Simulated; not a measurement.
# Ba2Al2Ge2H2, a composed functional: a self-consistent calculation at fixed positions

Program: an electronic-structure code (development build), plane waves with its own PAW datasets. The cell is strained, with displaced atoms. It was generated, and needn't be a real material.

## Input

Lengths are in Å, energies in eV and positions fractional. Keys for the starting density, mixing and convergence are left out.

```yaml
crystal:
  lattice:
    - [6.691766, 3.886881, 0.025617]
    - [-2.228962, 3.884063, -0.023756]
    - [0.029637, -0.015821, 5.405764]
  atoms:
    - { symbol: Ba, position: [0.992558, 0.995483, 0.990367] }
    - { symbol: Ba, position: [0.485666, 0.521242, 0.004203] }
    - { symbol: Al, position: [0.330613, 0.998469, 0.547523] }
    - { symbol: Al, position: [0.831237, 0.510411, 0.537866] }
    - { symbol: Ge, position: [0.175191, 0.4984, 0.462506] }
    - { symbol: Ge, position: [0.662242, 0.012356, 0.456179] }
    - { symbol: H, position: [0.340782, 0.005639, 0.883415] }
    - { symbol: H, position: [0.831467, 0.50897, 0.872895] }
kpoints:
  mp_grid: { grid: [3, 4, 4], shift: [0.5, 0.0, 0.0] }
magnetization:
  spin_polarized: false
scf:
  occupations: { method: fermi_dirac }
  lower_state_search: "off"
hamiltonian:
  pseudopotentials: { kind: paw }
  xc: { exchange: r2scan, correlation: pbe }
basis:
  ecutwfc: 500
```

## Result

- Free energy: -21650.4851 eV per cell, -2706.3106 eV per atom (its zero depends on the PAW datasets)
- Energy extrapolated to zero smearing: -21650.4849 eV per cell
- Valence electrons: 56
- k-points at the start of the run: 26
- Spin: not polarised

Electrons near each atom are the smooth valence density's integral over a sphere (radii in Å: Ba 1.40, Al 1.40, Ge 1.40, H 0.66). The spheres may overlap, only waves up to 11 Å⁻¹ are summed, and the values aren't ionic charges.

| Atom | Electrons |
|---|---|
| Ba 1 | 7.34 |
| Ba 2 | 7.33 |
| Al 3 | 2.04 |
| Al 4 | 1.97 |
| Ge 5 | 13.00 |
| Ge 6 | 12.98 |
| H 7 | 0.69 |
| H 8 | 0.68 |

Long-wave Fourier components of the smooth valence density, as its integral over the cell times exp(-iG·r), in electrons:

| h k l | d, Å | Re | Im |
|---|---|---|---|
| 1 0 0 | 7.739 | -0.97 | -0.84 |
| 0 0 1 | 5.405 | -12.5 | -3.78 |
| 0 1 0 | 4.478 | 0.01 | 0.04 |
| 1 0 1 | 4.445 | 0.93 | 1.16 |
| 1 0 -1 | 4.418 | 0.41 | -0.62 |
| 1 1 0 | 3.885 | -2.40 | 16.8 |
| 2 0 0 | 3.869 | -3.73 | -14.3 |
| 1 -1 0 | 3.867 | -3.55 | 16.8 |
| 0 1 -1 | 3.466 | 0.49 | 1.54 |
| 0 1 1 | 3.431 | -0.05 | 1.49 |
| 1 -1 1 | 3.164 | 23.0 | -13.6 |
| 1 1 -1 | 3.163 | 10.6 | -18.8 |
| 2 0 1 | 3.156 | 11.9 | 19.6 |
| 1 1 1 | 3.146 | 21.9 | -15.4 |

This state isn't known to be the ground state.
